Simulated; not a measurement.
# TeClCu3S3Se, r2SCAN: a self-consistent calculation at fixed positions

Program: an electronic-structure code (development build), plane waves with its own PAW datasets. The cell is a crystal's, with a point defect. It was generated, and needn't be a real material.

## Input

Lengths are in Å, energies in eV and positions fractional. Keys for the starting density, mixing and convergence are left out.

```yaml
crystal:
  lattice:
    - [3.816233, 2.197172, 3.611345]
    - [-3.630112, 2.130513, 3.454641]
    - [0.035332, -4.547001, 3.667393]
  atoms:
    - { symbol: Te, position: [0.266286, 0.240772, 0.286663] }
    - { symbol: Cl, position: [0.586236, 0.555018, 0.611406] }
    - { symbol: Cu, position: [0.745185, 0.16416, 0.762921] }
    - { symbol: Cu, position: [0.764016, 0.730848, 0.224611] }
    - { symbol: Cu, position: [0.219777, 0.757828, 0.751122] }
    - { symbol: S, position: [0.031239, 0.452619, 0.027582] }
    - { symbol: S, position: [0.902293, 0.93043, 0.518603] }
    - { symbol: S, position: [0.512878, 0.013043, 0.958] }
    - { symbol: Se, position: [0.324338, 0.288768, 0.789046] }
kpoints:
  mp_grid: { grid: [3, 4, 3], shift: [0.5, 0.0, 0.5] }
magnetization:
  spin_polarized: false
scf:
  occupations: { method: fermi_dirac }
  lower_state_search: "off"
hamiltonian:
  pseudopotentials: { kind: paw }
  xc: r2scan
basis:
  ecutwfc: 500
```

## Result

- Free energy: -36161.0209 eV per cell, -4017.8912 eV per atom (its zero depends on the PAW datasets)
- Energy extrapolated to zero smearing: -36160.9588 eV per cell
- Valence electrons: 114
- k-points at the start of the run: 19
- Spin: not polarised

Electrons near each atom are the smooth valence density's integral over a sphere (radii in Å: Te 1.40, Cl 1.28, Cu 1.40, S 1.32, Se 1.40). The spheres may overlap, only waves up to 11 Å⁻¹ are summed, and the values aren't ionic charges.

| Atom | Electrons |
|---|---|
| Te 1 | 14.17 |
| Cl 2 | 6.38 |
| Cu 3 | 19.46 |
| Cu 4 | 18.38 |
| Cu 5 | 18.42 |
| S 6 | 5.64 |
| S 7 | 5.45 |
| S 8 | 6.22 |
| Se 9 | 15.79 |

Long-wave Fourier components of the smooth valence density, as its integral over the cell times exp(-iG·r), in electrons:

| h k l | d, Å | Re | Im |
|---|---|---|---|
| 0 0 1 | 5.793 | 4.69 | 22.8 |
| 1 0 0 | 5.638 | -4.43 | -3.02 |
| 0 1 0 | 5.397 | 4.19 | -4.84 |
| 1 0 1 | 4.243 | 12.5 | -8.21 |
| 0 1 1 | 4.116 | 12.3 | 3.55 |
| 1 1 0 | 4.106 | -10.2 | 19.3 |
| 1 0 -1 | 3.864 | -14.3 | 6.23 |
| 0 1 -1 | 3.801 | -13.2 | -9.32 |
| 1 -1 0 | 3.720 | 10.3 | -2.40 |
| 1 1 1 | 3.573 | -27.8 | 49.2 |
| 1 1 -1 | 3.163 | 6.13 | -42.3 |
| 1 -1 1 | 3.140 | -14.4 | -36.9 |
| 1 -1 -1 | 3.121 | -3.79 | 39.2 |
| 0 0 2 | 2.896 | -52.2 | 3.64 |

This state isn't known to be the ground state.
